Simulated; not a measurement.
# Bi2Hg3Ta8S2, r2SCAN: a self-consistent calculation at fixed positions

Program: an electronic-structure code (development build), plane waves with its own PAW datasets. The cell is a known structure type with other elements put in, at an estimated volume. It was generated, and needn't be a real material.

## Input

Lengths are in Å, energies in eV and positions fractional. Keys for the starting density, mixing and convergence are left out.

```yaml
crystal:
  lattice:
    - [0.0, 6.913518, 0.0]
    - [6.057224, -3.456759, 0.0]
    - [3.888069, 0.0, -7.750776]
  atoms:
    - { symbol: Bi, position: [0.12713, 0.25426, 0.57378] }
    - { symbol: Bi, position: [0.87287, 0.74574, 0.42622] }
    - { symbol: Hg, position: [0.5, 0.5, 0.0] }
    - { symbol: Hg, position: [0.0, 0.5, 0.0] }
    - { symbol: Hg, position: [0.5, 0.0, 0.0] }
    - { symbol: Ta, position: [0.7562, 0.0, 0.5] }
    - { symbol: Ta, position: [0.2438, 0.0, 0.5] }
    - { symbol: Ta, position: [0.45995, 0.3861, 0.71297] }
    - { symbol: Ta, position: [0.07385, 0.6139, 0.28703] }
    - { symbol: Ta, position: [0.54005, 0.6139, 0.28703] }
    - { symbol: Ta, position: [0.92615, 0.3861, 0.71297] }
    - { symbol: Ta, position: [0.95081, 0.90162, 0.8506] }
    - { symbol: Ta, position: [0.04919, 0.09838, 0.1494] }
    - { symbol: S, position: [0.62487, 0.24974, 0.1249] }
    - { symbol: S, position: [0.37513, 0.75026, 0.8751] }
kpoints:
  mp_grid: { grid: [3, 4, 3], shift: [0.5, 0.0, 0.0] }
magnetization:
  spin_polarized: false
scf:
  occupations: { method: fermi_dirac }
  lower_state_search: "off"
hamiltonian:
  pseudopotentials: { kind: paw }
  xc: r2scan
basis:
  ecutwfc: 500
```

## Result

- Free energy: -147641.1751 eV per cell, -9842.7450 eV per atom (its zero depends on the PAW datasets)
- Energy extrapolated to zero smearing: -147640.9296 eV per cell
- Valence electrons: 206
- k-points at the start of the run: 19
- Spin: not polarised

Electrons near each atom are the smooth valence density's integral over a sphere (radii in Å: Bi 1.40, Hg 1.40, Ta 1.40, S 1.32). The spheres may overlap, only waves up to 11 Å⁻¹ are summed, and the values aren't ionic charges.

| Atom | Electrons |
|---|---|
| Bi 1 | 13.84 |
| Bi 2 | 13.84 |
| Hg 3 | 19.22 |
| Hg 4 | 19.22 |
| Hg 5 | 19.07 |
| Ta 6 | 11.12 |
| Ta 7 | 11.12 |
| Ta 8 | 11.06 |
| Ta 9 | 11.06 |
| Ta 10 | 11.06 |
| Ta 11 | 11.06 |
| Ta 12 | 11.19 |
| Ta 13 | 11.19 |
| S 14 | 5.78 |
| S 15 | 5.78 |

Long-wave Fourier components of the smooth valence density, as its integral over the cell times exp(-iG·r), in electrons:

| h k l | d, Å | Re | Im |
|---|---|---|---|
| 0 0 1 | 7.751 | 18.7 | 0.00 |
| 0 1 1 | 5.833 | 1.21 | 0.00 |
| 1 0 0 | 5.827 | 12.7 | 0.00 |
| 1 -1 0 | 5.827 | 12.7 | 0.00 |
| 0 1 0 | 5.414 | -11.2 | 0.00 |
| 1 0 1 | 5.314 | -22.1 | 0.00 |
| 1 -1 -1 | 5.314 | -22.1 | 0.00 |
| 1 0 -1 | 4.197 | -25.5 | 0.00 |
| 1 -1 1 | 4.197 | -25.5 | 0.00 |
| 0 1 2 | 4.154 | -23.0 | 0.00 |
| 0 0 2 | 3.875 | 38.0 | 0.00 |
| 0 1 -1 | 3.723 | -33.5 | 0.00 |
| 1 0 2 | 3.660 | -18.5 | 0.00 |
| 1 -1 -2 | 3.660 | -18.5 | 0.00 |

This state isn't known to be the ground state.
